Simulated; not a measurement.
# Zn4Tm4, PBE: a self-consistent calculation at fixed positions

Program: an electronic-structure code (development build), plane waves with its own PAW datasets. The cell is disordered. It was generated, and needn't be a real material.

## Input

Lengths are in Å, energies in eV and positions fractional. Keys for the starting density, mixing and convergence are left out.

```yaml
crystal:
  lattice:
    - [6.339454, 0.273648, 0.204915]
    - [0.456313, 5.736786, -0.193903]
    - [0.780015, 0.707047, 5.205085]
  atoms:
    - { symbol: Zn, position: [0.502914, 0.168811, 0.725377] }
    - { symbol: Zn, position: [0.513619, 0.870696, 0.205325] }
    - { symbol: Zn, position: [0.388849, 0.624474, 0.93159] }
    - { symbol: Zn, position: [0.156724, 0.312281, 0.975997] }
    - { symbol: Tm, position: [0.702373, 0.302293, 0.119836] }
    - { symbol: Tm, position: [0.126106, 0.15937, 0.500108] }
    - { symbol: Tm, position: [0.962009, 0.806984, 0.995628] }
    - { symbol: Tm, position: [0.762715, 0.609633, 0.563259] }
kpoints:
  mp_grid: { grid: [3, 3, 4], shift: [0.0, 0.5, 0.0] }
magnetization:
  spin_polarized: false
scf:
  occupations: { method: fermi_dirac }
  lower_state_search: "off"
hamiltonian:
  pseudopotentials: { kind: paw }
  xc: pbe
basis:
  ecutwfc: 420
```

## Result

- Free energy: -64920.7517 eV per cell, -8115.0940 eV per atom (its zero depends on the PAW datasets)
- Energy extrapolated to zero smearing: -64920.0505 eV per cell
- Valence electrons: 140
- k-points at the start of the run: 19
- Spin: not polarised

Electrons near each atom are the smooth valence density's integral over a sphere (radii in Å: Zn 1.40, Tm 1.40). The spheres may overlap, only waves up to 11 Å⁻¹ are summed, and the values aren't ionic charges.

| Atom | Electrons |
|---|---|
| Zn 1 | 11.21 |
| Zn 2 | 11.28 |
| Zn 3 | 11.37 |
| Zn 4 | 11.45 |
| Tm 5 | 21.00 |
| Tm 6 | 20.90 |
| Tm 7 | 20.99 |
| Tm 8 | 20.99 |

Long-wave Fourier components of the smooth valence density, as its integral over the cell times exp(-iG·r), in electrons:

| h k l | d, Å | Re | Im |
|---|---|---|---|
| 1 0 0 | 6.207 | 5.96 | 15.5 |
| 0 1 0 | 5.692 | -3.27 | -8.32 |
| 0 0 1 | 5.198 | 17.5 | 0.92 |
| 1 1 0 | 4.428 | -8.28 | -14.4 |
| 1 0 1 | 4.375 | 6.49 | 1.99 |
| 0 1 1 | 4.026 | -6.59 | 3.27 |
| 1 -1 0 | 3.995 | 18.9 | -19.7 |
| 1 1 1 | 3.750 | 18.7 | 28.6 |
| 1 0 -1 | 3.684 | -11.6 | -2.23 |
| 0 1 -1 | 3.675 | -0.61 | 15.4 |
| 1 -1 1 | 3.243 | -12.1 | 21.5 |
| 2 0 0 | 3.103 | 0.03 | -16.5 |
| 1 -1 -1 | 3.098 | -28.1 | -8.20 |
| 1 1 -1 | 3.088 | 34.3 | 47.3 |

This state isn't known to be the ground state.
